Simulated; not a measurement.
# FeSnAg2S4, r2SCAN: a self-consistent calculation at fixed positions

Program: an electronic-structure code (development build), plane waves with its own PAW datasets. The cell is a slab in vacuum. It was generated, and needn't be a real material.

## Input

Lengths are in Å, energies in eV and positions fractional. Keys for the starting density, mixing and convergence are left out.

```yaml
crystal:
  lattice:
    - [6.927285, 0.0, 0.0]
    - [2.384329, -5.17212, 0.0]
    - [0.0, 0.0, 21.1770199]
  atoms:
    - { symbol: Fe, position: [0.213241, 0.881564, 0.49377899] }
    - { symbol: Sn, position: [0.458826, 0.266535, 0.59862152] }
    - { symbol: Ag, position: [0.818421, 0.568383, 0.55319353] }
    - { symbol: Ag, position: [0.588448, 0.208477, 0.42491235] }
    - { symbol: S, position: [0.125108, 0.17902, 0.56865645] }
    - { symbol: S, position: [0.306664, 0.083936, 0.40137848] }
    - { symbol: S, position: [0.89058, 0.803741, 0.45934683] }
    - { symbol: S, position: [0.493497, 0.485515, 0.51433067] }
kpoints:
  mp_grid: { grid: [3, 4, 1], shift: [0.0, 0.0, 0.0] }
magnetization:
  spin_polarized: true
scf:
  occupations: { method: cold, width: 0.1576 }
hamiltonian:
  pseudopotentials: { kind: paw }
  xc: r2scan
efield:
  axis: 3
  dipole_correction: true
basis:
  ecutwfc: 500
```

## Result

- Free energy: -29353.8412 eV per cell, -3669.2301 eV per atom (its zero depends on the PAW datasets)
- Energy extrapolated to zero smearing: -29353.8490 eV per cell
- Valence electrons: 92
- k-points at the start of the run: 7
- Spin: collinear
- Total spin moment of the cell: about 4.0 μB

Electrons near each atom are the smooth valence density's integral over a sphere (radii in Å: Fe 1.40, Sn 1.40, Ag 1.40, S 1.32). The spheres may overlap, only waves up to 11 Å⁻¹ are summed, and the values aren't ionic charges. The spin moments are the program's own, from other spheres that don't overlap.

| Atom | Electrons | Spin moment, μB |
|---|---|---|
| Fe 1 | 15.19 | 3.54 |
| Sn 2 | 12.20 | 0.02 |
| Ag 3 | 18.02 | 0.03 |
| Ag 4 | 18.08 | -0.06 |
| S 5 | 5.42 | 0.12 |
| S 6 | 5.10 | -0.23 |
| S 7 | 5.17 | 0.07 |
| S 8 | 5.59 | 0.05 |

Long-wave Fourier components of the smooth valence density, as its integral over the cell times exp(-iG·r), in electrons:

| h k l | d, Å | Re | Im |
|---|---|---|---|
| 0 0 1 | 21.177 | -83.3 | 3.02 |
| 0 0 2 | 10.588 | 60.7 | -4.95 |
| 0 0 3 | 7.059 | -32.0 | 5.35 |
| 1 0 0 | 6.291 | -14.7 | 2.05 |
| 1 0 1 | 6.030 | 11.1 | 1.19 |
| 1 0 -1 | 6.030 | 11.7 | -5.05 |
| 1 0 2 | 5.408 | -2.15 | -5.20 |
| 1 0 -2 | 5.408 | -3.70 | 7.55 |
| 0 0 4 | 5.294 | 6.06 | -4.55 |
| 1 1 0 | 5.205 | -0.11 | 5.85 |
| 0 1 0 | 5.172 | 1.50 | -13.2 |
| 1 1 1 | 5.054 | 3.77 | -8.78 |
| 1 1 -1 | 5.054 | -6.25 | 1.86 |
| 0 1 1 | 5.024 | -1.94 | -0.91 |

This state isn't known to be the ground state.
